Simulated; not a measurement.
# Se8Hg2In4Cd4As6Be2, a composed functional: a self-consistent calculation at fixed positions

Program: an electronic-structure code (development build), plane waves with its own PAW datasets. The cell is a stack of two films. It was generated, and needn't be a real material.

## Input

Lengths are in Å, energies in eV and positions fractional. Keys for the starting density, mixing and convergence are left out.

```yaml
crystal:
  lattice:
    - [6.026478, 0.093327, 0.19578]
    - [-0.478057, -5.932078, -0.081062]
    - [0.662338, 0.232855, 19.627376]
  atoms:
    - { symbol: Se, position: [0.981396, 0.035376, 0.172704] }
    - { symbol: Se, position: [0.483814, 0.548239, 0.467499] }
    - { symbol: Se, position: [0.444277, 0.036185, 0.04196] }
    - { symbol: Se, position: [0.942238, 0.535207, 0.333147] }
    - { symbol: Se, position: [0.446114, 0.576959, 0.170171] }
    - { symbol: Se, position: [0.940859, 0.071172, 0.466585] }
    - { symbol: Se, position: [0.982527, 0.572966, 0.039864] }
    - { symbol: Se, position: [0.483251, 0.085573, 0.333928] }
    - { symbol: Hg, position: [0.695404, 0.801659, 0.253533] }
    - { symbol: Hg, position: [0.216247, 0.303016, 0.544509] }
    - { symbol: In, position: [0.708495, 0.302098, 0.103687] }
    - { symbol: In, position: [0.209332, 0.808593, 0.397554] }
    - { symbol: In, position: [0.216554, 0.300874, 0.251711] }
    - { symbol: In, position: [0.705141, 0.816347, 0.545185] }
    - { symbol: Cd, position: [0.652584, 0.48367, 0.939454] }
    - { symbol: Cd, position: [0.865319, 0.08673, 0.744961] }
    - { symbol: Cd, position: [0.149657, 0.961638, 0.900904] }
    - { symbol: Cd, position: [0.343115, 0.585612, 0.712224] }
    - { symbol: As, position: [0.827055, 0.434309, 0.813464] }
    - { symbol: As, position: [0.81605, 0.245879, 0.621904] }
    - { symbol: As, position: [0.259952, 0.351283, 0.920614] }
    - { symbol: As, position: [0.736752, 0.678336, 0.731434] }
    - { symbol: As, position: [0.989696, 0.606833, 0.645384] }
    - { symbol: As, position: [0.167958, 0.60203, 0.836758] }
    - { symbol: Be, position: [0.6703, 0.945914, 0.919602] }
    - { symbol: Be, position: [0.329881, 0.123729, 0.727673] }
kpoints:
  mp_grid: { grid: [3, 3, 1], shift: [0.0, 0.5, 0.5] }
magnetization:
  spin_polarized: false
scf:
  occupations: { method: fermi_dirac, width: 0.0403 }
  lower_state_search: "off"
hamiltonian:
  pseudopotentials: { kind: paw }
  xc: { exchange: r2scan, correlation: pbe }
basis:
  ecutwfc: 500
```

## Result

- Free energy: -156358.8529 eV per cell, -6013.8020 eV per atom (its zero depends on the PAW datasets)
- Energy extrapolated to zero smearing: -156358.8375 eV per cell
- Valence electrons: 394
- k-points at the start of the run: 5
- Spin: not polarised

Electrons near each atom are the smooth valence density's integral over a sphere (radii in Å: Se 1.40, Hg 1.40, In 1.40, Cd 1.40, As 1.40, Be 1.31). The spheres may overlap, only waves up to 11 Å⁻¹ are summed, and the values aren't ionic charges.

| Atom | Electrons |
|---|---|
| Se 1 | 15.05 |
| Se 2 | 15.07 |
| Se 3 | 14.98 |
| Se 4 | 15.04 |
| Se 5 | 15.08 |
| Se 6 | 15.15 |
| Se 7 | 14.92 |
| Se 8 | 15.06 |
| Hg 9 | 18.59 |
| Hg 10 | 18.59 |
| In 11 | 11.45 |
| In 12 | 11.43 |
| In 13 | 11.38 |
| In 14 | 11.42 |
| Cd 15 | 18.71 |
| Cd 16 | 18.89 |
| Cd 17 | 18.83 |
| Cd 18 | 18.87 |
| As 19 | 14.45 |
| As 20 | 14.09 |
| As 21 | 14.17 |
| As 22 | 14.51 |
| As 23 | 14.31 |
| As 24 | 14.40 |
| Be 25 | 1.17 |
| Be 26 | 1.15 |

Long-wave Fourier components of the smooth valence density, as its integral over the cell times exp(-iG·r), in electrons:

| h k l | d, Å | Re | Im |
|---|---|---|---|
| 0 0 1 | 19.592 | 2.49 | 22.1 |
| 0 0 2 | 9.796 | -18.2 | 8.41 |
| 0 0 3 | 6.531 | -3.09 | 9.13 |
| 1 0 0 | 5.990 | 27.4 | 12.2 |
| 0 1 0 | 5.923 | -43.5 | 0.63 |
| 1 0 1 | 5.834 | -13.4 | 26.1 |
| 0 1 -1 | 5.704 | -11.2 | 29.9 |
| 0 1 1 | 5.635 | -9.52 | -40.0 |
| 1 0 -1 | 5.629 | -4.52 | -36.4 |
| 1 0 2 | 5.262 | 18.8 | -24.6 |
| 0 1 -2 | 5.118 | 15.5 | -28.9 |
| 0 1 2 | 5.020 | -5.50 | -25.5 |
| 1 0 -2 | 4.971 | -43.4 | -26.5 |
| 0 0 4 | 4.898 | 17.9 | 16.4 |

This state isn't known to be the ground state.
